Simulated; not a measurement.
# Ag6Te4Rb2, PBE: a self-consistent calculation at fixed positions

Program: an electronic-structure code (development build), plane waves with its own PAW datasets. The cell matches entry 1510038 of the Crystallography Open Database, at 1.021 times its volume per atom.

## Input

Lengths are in Å, energies in eV and positions fractional. Keys for the starting density, mixing and convergence are left out.

```yaml
crystal:
  lattice:
    - [0.0, 4.648442, 0.0]
    - [8.832745, -2.324221, 0.0]
    - [3.611367, 0.0, -8.491356]
  atoms:
    - { symbol: Ag, position: [0.6925, 0.385, 0.542] }
    - { symbol: Ag, position: [0.3075, 0.615, 0.458] }
    - { symbol: Te, position: [0.5204, 0.0408, 0.7735] }
    - { symbol: Te, position: [0.4796, 0.9592, 0.2265] }
    - { symbol: Te, position: [0.2018, 0.4036, 0.2991] }
    - { symbol: Te, position: [0.7982, 0.5964, 0.7009] }
    - { symbol: Ag, position: [0.0622, 0.1244, 0.5922] }
    - { symbol: Ag, position: [0.9378, 0.8756, 0.4078] }
    - { symbol: Rb, position: [0.1347, 0.2694, 0.9535] }
    - { symbol: Rb, position: [0.8653, 0.7306, 0.0465] }
    - { symbol: Ag, position: [0.5878, 0.1756, 0.3745] }
    - { symbol: Ag, position: [0.4122, 0.8244, 0.6255] }
kpoints:
  mp_grid: { grid: [4, 3, 2], shift: [0.0, 0.0, 0.5] }
magnetization:
  spin_polarized: false
scf:
  occupations: { method: fermi_dirac }
  lower_state_search: "off"
hamiltonian:
  pseudopotentials: { kind: paw }
  xc: pbe
basis:
  ecutwfc: 420
```

## Result

- Free energy: -80002.4797 eV per cell, -6666.8733 eV per atom (its zero depends on the PAW datasets)
- Energy extrapolated to zero smearing: -80002.4775 eV per cell
- Valence electrons: 196
- k-points at the start of the run: 12
- Spin: not polarised

Electrons near each atom are the smooth valence density's integral over a sphere (radii in Å: Ag 1.40, Te 1.40, Rb 1.40). The spheres may overlap, only waves up to 11 Å⁻¹ are summed, and the values aren't ionic charges.

| Atom | Electrons |
|---|---|
| Ag 1 | 17.99 |
| Ag 2 | 17.99 |
| Te 3 | 14.15 |
| Te 4 | 14.15 |
| Te 5 | 14.11 |
| Te 6 | 14.11 |
| Ag 7 | 18.03 |
| Ag 8 | 18.03 |
| Rb 9 | 7.45 |
| Rb 10 | 7.45 |
| Ag 11 | 18.01 |
| Ag 12 | 18.01 |

Long-wave Fourier components of the smooth valence density, as its integral over the cell times exp(-iG·r), in electrons:

| h k l | d, Å | Re | Im |
|---|---|---|---|
| 0 0 1 | 8.491 | -79.4 | 0.00 |
| 0 1 0 | 8.128 | 17.1 | 0.00 |
| 0 1 1 | 7.524 | -3.74 | 0.00 |
| 0 1 -1 | 4.979 | 8.90 | 0.00 |
| 0 1 2 | 4.568 | -5.07 | 0.00 |
| 1 0 0 | 4.469 | -17.8 | 0.00 |
| 1 -1 0 | 4.469 | -17.8 | 0.00 |
| 0 2 1 | 4.397 | 22.5 | 0.00 |
| 0 0 2 | 4.246 | 5.46 | 0.00 |
| 1 0 1 | 4.143 | -5.14 | 0.00 |
| 1 -1 -1 | 4.143 | -5.14 | 0.00 |
| 0 2 0 | 4.064 | 3.93 | 0.00 |
| 1 0 -1 | 3.790 | 17.5 | 0.00 |
| 1 -1 1 | 3.790 | 17.5 | 0.00 |

This state isn't known to be the ground state.
